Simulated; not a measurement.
# As6Ge4Li6, a composed functional: a self-consistent calculation at fixed positions

Program: an electronic-structure code (development build), plane waves with its own PAW datasets. The cell is a known structure type with other elements put in, then strained and with its atoms displaced. It was generated, and needn't be a real material.

## Input

Lengths are in Å, energies in eV and positions fractional. Keys for the starting density, mixing and convergence are left out.

```yaml
crystal:
  lattice:
    - [8.912988, -0.000367, -0.007197]
    - [-0.00021, 5.088983, -0.00054]
    - [-2.245793, -0.000544, 5.996969]
  atoms:
    - { symbol: As, position: [0.536067, 0.237925, 0.190945] }
    - { symbol: As, position: [0.476069, 0.750712, 0.809851] }
    - { symbol: As, position: [0.176952, 0.239212, 0.741496] }
    - { symbol: As, position: [0.831814, 0.740189, 0.271392] }
    - { symbol: As, position: [0.735264, 0.29256, 0.831063] }
    - { symbol: As, position: [0.256279, 0.752528, 0.146799] }
    - { symbol: Ge, position: [0.639244, 0.004297, 0.019789] }
    - { symbol: Ge, position: [0.351735, 0.502164, 0.974775] }
    - { symbol: Ge, position: [0.343307, 0.004548, 0.96617] }
    - { symbol: Ge, position: [0.65683, 0.491027, 0.017838] }
    - { symbol: Li, position: [0.412664, 0.24196, 0.534225] }
    - { symbol: Li, position: [0.571129, 0.749392, 0.465661] }
    - { symbol: Li, position: [0.854505, 0.234085, 0.475311] }
    - { symbol: Li, position: [0.139697, 0.751587, 0.521036] }
    - { symbol: Li, position: [0.044892, 0.265073, 0.128043] }
    - { symbol: Li, position: [0.917742, 0.768973, 0.861088] }
kpoints:
  mp_grid: { grid: [2, 4, 3], shift: [0.0, 0.0, 0.0] }
magnetization:
  spin_polarized: false
scf:
  occupations: { method: fermi_dirac }
  lower_state_search: "off"
hamiltonian:
  pseudopotentials: { kind: paw }
  xc: { exchange: r2scan, correlation: pbesol }
basis:
  ecutwfc: 500
```

## Result

- Free energy: -47672.4274 eV per cell, -2979.5267 eV per atom (its zero depends on the PAW datasets)
- Energy extrapolated to zero smearing: -47672.3570 eV per cell
- Valence electrons: 164
- k-points at the start of the run: 14
- Spin: not polarised

Electrons near each atom are the smooth valence density's integral over a sphere (radii in Å: As 1.40, Ge 1.40, Li 1.40). The spheres may overlap, only waves up to 11 Å⁻¹ are summed, and the values aren't ionic charges.

| Atom | Electrons |
|---|---|
| As 1 | 15.34 |
| As 2 | 15.38 |
| As 3 | 14.76 |
| As 4 | 14.45 |
| As 5 | 15.05 |
| As 6 | 14.91 |
| Ge 7 | 14.45 |
| Ge 8 | 14.40 |
| Ge 9 | 14.64 |
| Ge 10 | 14.86 |
| Li 11 | 2.51 |
| Li 12 | 2.53 |
| Li 13 | 2.51 |
| Li 14 | 2.49 |
| Li 15 | 2.38 |
| Li 16 | 2.41 |

Long-wave Fourier components of the smooth valence density, as its integral over the cell times exp(-iG·r), in electrons:

| h k l | d, Å | Re | Im |
|---|---|---|---|
| 1 0 0 | 8.344 | -43.6 | 0.61 |
| 0 0 1 | 5.995 | 64.8 | 2.80 |
| 1 0 -1 | 5.962 | -48.0 | 0.47 |
| 0 1 0 | 5.089 | -1.67 | -0.65 |
| 1 -1 0 | 4.345 | -8.40 | -6.84 |
| 1 1 0 | 4.344 | 6.15 | -4.05 |
| 1 0 1 | 4.217 | -22.5 | -3.89 |
| 2 0 -1 | 4.182 | -22.5 | 0.23 |
| 2 0 0 | 4.172 | -24.9 | -1.60 |
| 0 1 -1 | 3.880 | -19.6 | 0.86 |
| 0 1 1 | 3.879 | 16.8 | -1.87 |
| 1 1 -1 | 3.871 | -16.7 | -2.95 |
| 1 -1 -1 | 3.870 | 8.64 | -5.56 |
| 1 -1 1 | 3.247 | -35.4 | 0.74 |

This state isn't known to be the ground state.
